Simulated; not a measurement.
# PbNiF6, r2SCAN: a self-consistent calculation at fixed positions

Program: an electronic-structure code (development build), plane waves with its own PAW datasets. The cell is strained, with displaced atoms. It was generated, and needn't be a real material.

## Input

Lengths are in Å, energies in eV and positions fractional. Keys for the starting density, mixing and convergence are left out.

```yaml
crystal:
  lattice:
    - [2.605673, 4.47333, -0.145736]
    - [-2.613749, 4.477993, -0.071822]
    - [-0.063514, -3.096279, 4.84429]
  atoms:
    - { symbol: Pb, position: [0.476932, 0.443464, 0.447529] }
    - { symbol: Ni, position: [0.017178, 0.017722, 0.034627] }
    - { symbol: F, position: [0.251809, 0.601488, 0.765468] }
    - { symbol: F, position: [0.873349, 0.243562, 0.748811] }
    - { symbol: F, position: [0.624908, 0.899696, 0.753315] }
    - { symbol: F, position: [0.76394, 0.388534, 0.243883] }
    - { symbol: F, position: [0.090297, 0.751356, 0.230017] }
    - { symbol: F, position: [0.367851, 0.125485, 0.257191] }
kpoints:
  mp_grid: { grid: [4, 4, 4], shift: [0.0, 0.5, 0.5] }
magnetization:
  spin_polarized: false
scf:
  occupations: { method: cold, width: 0.0444 }
  lower_state_search: "off"
hamiltonian:
  pseudopotentials: { kind: paw }
  xc: r2scan
basis:
  ecutwfc: 500
```

## Result

- Free energy: -22619.5316 eV per cell, -2827.4415 eV per atom (its zero depends on the PAW datasets)
- Energy extrapolated to zero smearing: -22619.5308 eV per cell
- Valence electrons: 74
- k-points at the start of the run: 32
- Spin: not polarised

Electrons near each atom are the smooth valence density's integral over a sphere (radii in Å: Pb 1.40, Ni 1.38, F 0.96). The spheres may overlap, only waves up to 11 Å⁻¹ are summed, and the values aren't ionic charges.

| Atom | Electrons |
|---|---|
| Pb 1 | 12.74 |
| Ni 2 | 17.76 |
| F 3 | 6.66 |
| F 4 | 6.71 |
| F 5 | 6.64 |
| F 6 | 6.71 |
| F 7 | 6.72 |
| F 8 | 7.02 |

Long-wave Fourier components of the smooth valence density, as its integral over the cell times exp(-iG·r), in electrons:

| h k l | d, Å | Re | Im |
|---|---|---|---|
| 0 0 1 | 4.766 | 7.01 | -6.37 |
| 1 1 -1 | 4.327 | 8.64 | -2.06 |
| 0 1 0 | 4.303 | 5.90 | -5.97 |
| 1 0 0 | 4.236 | 7.07 | -2.05 |
| 1 0 -1 | 3.895 | 28.4 | 1.15 |
| 0 1 -1 | 3.816 | 25.9 | 2.41 |
| 1 1 0 | 3.712 | 24.8 | 2.57 |
| 1 1 -2 | 2.860 | 17.4 | 1.59 |
| 0 1 1 | 2.802 | 14.1 | 1.80 |
| 1 0 1 | 2.736 | 15.1 | -2.86 |
| 1 -1 0 | 2.609 | 5.64 | -1.44 |
| 1 2 -1 | 2.592 | 1.91 | 1.60 |
| 2 1 -1 | 2.585 | 4.27 | 0.61 |
| 1 0 -2 | 2.468 | 4.31 | 7.66 |

This state isn't known to be the ground state.
